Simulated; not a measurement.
# Ge4Cu2Fe4, revPBE: a self-consistent calculation at fixed positions

Program: an electronic-structure code (development build), plane waves with its own PAW datasets. The cell is disordered. It was generated, and needn't be a real material.

## Input

Lengths are in Å, energies in eV and positions fractional. Keys for the starting density, mixing and convergence are left out.

```yaml
crystal:
  lattice:
    - [4.562067, 0.287113, -0.737621]
    - [-0.092193, 5.215738, 0.109788]
    - [-1.206949, -0.437309, 6.126523]
  atoms:
    - { symbol: Ge, position: [0.127362, 0.778047, 0.449269] }
    - { symbol: Ge, position: [0.18893, 0.072471, 0.765243] }
    - { symbol: Cu, position: [0.964745, 0.512125, 0.718026] }
    - { symbol: Cu, position: [0.631186, 0.959126, 0.098484] }
    - { symbol: Fe, position: [0.623329, 0.570162, 0.31662] }
    - { symbol: Fe, position: [0.563922, 0.421089, 0.92342] }
    - { symbol: Fe, position: [0.325806, 0.336173, 0.508428] }
    - { symbol: Fe, position: [0.658551, 0.935865, 0.596632] }
    - { symbol: Ge, position: [0.119915, 0.374429, 0.1037] }
    - { symbol: Ge, position: [0.108543, 0.819446, 0.041369] }
kpoints:
  mp_grid: { grid: [4, 4, 3], shift: [0.5, 0.5, 0.5] }
magnetization:
  spin_polarized: false
scf:
  occupations: { method: fermi_dirac }
  lower_state_search: "off"
hamiltonian:
  pseudopotentials: { kind: paw }
  xc: revpbe
basis:
  ecutwfc: 420
```

## Result

- Free energy: -48383.1636 eV per cell, -4838.3164 eV per atom (its zero depends on the PAW datasets)
- Energy extrapolated to zero smearing: -48382.8838 eV per cell
- Valence electrons: 158
- k-points at the start of the run: 24
- Spin: not polarised

Electrons near each atom are the smooth valence density's integral over a sphere (radii in Å: Ge 1.40, Cu 1.40, Fe 1.40). The spheres may overlap, only waves up to 11 Å⁻¹ are summed, and the values aren't ionic charges.

| Atom | Electrons |
|---|---|
| Ge 1 | 13.27 |
| Ge 2 | 13.47 |
| Cu 3 | 18.91 |
| Cu 4 | 18.64 |
| Fe 5 | 15.82 |
| Fe 6 | 15.74 |
| Fe 7 | 15.85 |
| Fe 8 | 15.63 |
| Ge 9 | 13.33 |
| Ge 10 | 13.33 |

Long-wave Fourier components of the smooth valence density, as its integral over the cell times exp(-iG·r), in electrons:

| h k l | d, Å | Re | Im |
|---|---|---|---|
| 0 0 1 | 5.860 | 2.61 | 7.25 |
| 0 1 0 | 5.210 | -10.5 | 7.33 |
| 1 0 0 | 4.335 | -1.22 | -3.97 |
| 1 0 -1 | 4.270 | -4.43 | -9.01 |
| 0 1 -1 | 3.960 | -8.02 | -5.01 |
| 0 1 1 | 3.830 | 17.5 | -5.12 |
| 1 1 -1 | 3.388 | 4.41 | 5.68 |
| 1 1 0 | 3.378 | -21.4 | 12.6 |
| 1 -1 0 | 3.289 | 6.10 | -6.46 |
| 1 -1 -1 | 3.223 | -21.1 | 7.45 |
| 1 0 1 | 3.018 | 4.82 | 19.4 |
| 1 0 -2 | 2.952 | -20.0 | -2.38 |
| 0 0 2 | 2.930 | 14.6 | -19.8 |
| 1 1 -2 | 2.628 | -4.62 | -6.64 |

This state isn't known to be the ground state.
